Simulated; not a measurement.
# Sc2O4Cu2, PBE +U: a self-consistent calculation at fixed positions

Program: an electronic-structure code (development build), plane waves with its own PAW datasets. The cell matches entry 1539824 of the Crystallography Open Database, at 0.964 times its volume per atom.

## Input

Lengths are in Å, energies in eV and positions fractional. Keys for the starting density, mixing and convergence are left out.

```yaml
crystal:
  lattice:
    - [1.58843072, 0.91707607, 5.62788093]
    - [-1.58843072, 0.91707607, 5.62788093]
    - [0.0, -3.66832403, 11.25576187]
  atoms:
    - { symbol: Sc, position: [0.5, 0.5, 0.25] }
    - { symbol: Sc, position: [0.5, 0.5, 0.75] }
    - { symbol: O, position: [0.1052, 0.1052, 0.0526] }
    - { symbol: O, position: [0.1052, 0.1052, 0.5526] }
    - { symbol: O, position: [0.8948, 0.8948, 0.4474] }
    - { symbol: O, position: [0.8948, 0.8948, 0.9474] }
    - { symbol: Cu, position: [0.0, 0.0, 0.0] }
    - { symbol: Cu, position: [0.0, 0.0, 0.5] }
kpoints:
  mp_grid: { grid: [7, 7, 4], shift: [0.0, 0.0, 0.5] }
magnetization:
  spin_polarized: false
scf:
  occupations: { method: fermi_dirac }
hamiltonian:
  pseudopotentials: { kind: paw }
  xc: pbe
  hubbard:
    projectors: all-electron-ortho-atomic
    sites: [{ species: Cu, l: d, u_eff: 6.13 }]
basis:
  ecutwfc: 420
```

## Result

- Free energy: -19798.8757 eV per cell, -2474.8595 eV per atom (its zero depends on the PAW datasets)
- Energy extrapolated to zero smearing: -19798.8757 eV per cell
- Valence electrons: 84
- k-points at the start of the run: 56
- Spin: not polarised

Electrons near each atom are the smooth valence density's integral over a sphere (radii in Å: Sc 1.40, O 0.95, Cu 1.40). The spheres may overlap, only waves up to 11 Å⁻¹ are summed, and the values aren't ionic charges.

| Atom | Electrons |
|---|---|
| Sc 1 | 10.07 |
| Sc 2 | 10.07 |
| O 3 | 5.81 |
| O 4 | 5.81 |
| O 5 | 5.81 |
| O 6 | 5.81 |
| Cu 7 | 19.34 |
| Cu 8 | 19.34 |

Eigenvalues of the Hubbard occupation matrices (for one spin):

- Cu 7 3d: 0.89 0.99 0.99 1.00 1.00
- Cu 8 3d: 0.89 0.99 0.99 1.00 1.00

Long-wave Fourier components of the smooth valence density, as its integral over the cell times exp(-iG·r), in electrons:

| h k l | d, Å | Re | Im |
|---|---|---|---|
| 1 1 2 | 5.628 | 7.87 | 0.00 |
| 2 2 4 | 2.814 | 28.7 | 0.00 |
| 1 0 0 | 2.715 | 29.5 | 0.00 |
| 0 1 0 | 2.715 | 29.5 | 0.00 |
| 0 0 2 | 2.715 | 29.5 | 0.00 |
| 1 0 2 | 2.616 | 42.3 | 0.00 |
| 0 1 2 | 2.616 | 42.3 | 0.00 |
| 1 1 0 | 2.616 | 42.3 | 0.00 |
| 2 1 2 | 2.305 | 22.3 | 0.00 |
| 1 2 2 | 2.305 | 22.3 | 0.00 |
| 1 1 4 | 2.305 | 22.3 | 0.00 |
| 2 1 4 | 2.133 | 1.98 | 0.00 |
| 1 2 4 | 2.133 | 1.98 | 0.00 |
| 2 2 2 | 2.133 | 1.98 | 0.00 |

This state isn't known to be the ground state.
